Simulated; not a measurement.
# Cu2Al2S4, r2SCAN: a self-consistent calculation at fixed positions

Program: an electronic-structure code (development build), plane waves with its own PAW datasets. The cell matches entry 9009930 of the Crystallography Open Database, at 0.996 times its volume per atom.

## Input

Lengths are in Å, energies in eV and positions fractional. Keys for the starting density, mixing and convergence are left out.

```yaml
crystal:
  lattice:
    - [-2.66335605, 2.66335605, 5.21525622]
    - [2.66335605, -2.66335605, 5.21525622]
    - [2.66335605, 2.66335605, -5.21525622]
  atoms:
    - { symbol: Cu, position: [0.0, 0.0, 0.0] }
    - { symbol: Cu, position: [0.75, 0.25, 0.5] }
    - { symbol: Al, position: [0.5, 0.5, 0.0] }
    - { symbol: Al, position: [0.25, 0.75, 0.5] }
    - { symbol: S, position: [0.375, 0.393, 0.518] }
    - { symbol: S, position: [0.607, 0.125, 0.982] }
    - { symbol: S, position: [0.875, 0.857, 0.482] }
    - { symbol: S, position: [0.143, 0.625, 0.018] }
kpoints:
  mp_grid: { grid: [4, 4, 5], shift: [0.5, 0.5, 0.5] }
magnetization:
  spin_polarized: true
scf:
  occupations: { method: fermi_dirac, width: 0.0463 }
hamiltonian:
  pseudopotentials: { kind: paw }
  xc: r2scan
basis:
  ecutwfc: 500
```

## Result

- Free energy: -17974.2519 eV per cell, -2246.7815 eV per atom (its zero depends on the PAW datasets)
- Energy extrapolated to zero smearing: -17974.2519 eV per cell
- Valence electrons: 68
- k-points at the start of the run: 26
- Spin: collinear, with every site's spin moment under 0.01 μB

Electrons near each atom are the smooth valence density's integral over a sphere (radii in Å: Cu 1.40, Al 1.40, S 1.32). The spheres may overlap, only waves up to 11 Å⁻¹ are summed, and the values aren't ionic charges.

| Atom | Electrons |
|---|---|
| Cu 1 | 18.67 |
| Cu 2 | 18.67 |
| Al 3 | 2.61 |
| Al 4 | 2.61 |
| S 5 | 5.59 |
| S 6 | 5.59 |
| S 7 | 5.59 |
| S 8 | 5.59 |

Long-wave Fourier components of the smooth valence density, as its integral over the cell times exp(-iG·r), in electrons:

| h k l | d, Å | Re | Im |
|---|---|---|---|
| 0 1 0 | 4.744 | 14.8 | -14.8 |
| 0 1 -1 | 4.744 | 14.8 | 14.8 |
| 1 0 0 | 4.744 | 14.8 | 14.8 |
| 1 0 -1 | 4.744 | 14.8 | -14.8 |
| 0 2 -1 | 3.054 | 30.4 | -10.9 |
| 1 1 0 | 3.054 | 30.4 | 10.9 |
| 1 1 -2 | 3.054 | 30.4 | 10.9 |
| 2 0 -1 | 3.054 | 30.4 | -10.9 |
| 1 2 -2 | 2.912 | 14.5 | -14.5 |
| 1 2 -1 | 2.912 | 14.5 | 14.5 |
| 2 1 -2 | 2.912 | 14.5 | 14.5 |
| 2 1 -1 | 2.912 | 14.5 | -14.5 |
| 1 -1 1 | 2.663 | 19.8 | 0.00 |
| 1 -1 -1 | 2.663 | 19.8 | 0.00 |

This state isn't known to be the ground state.
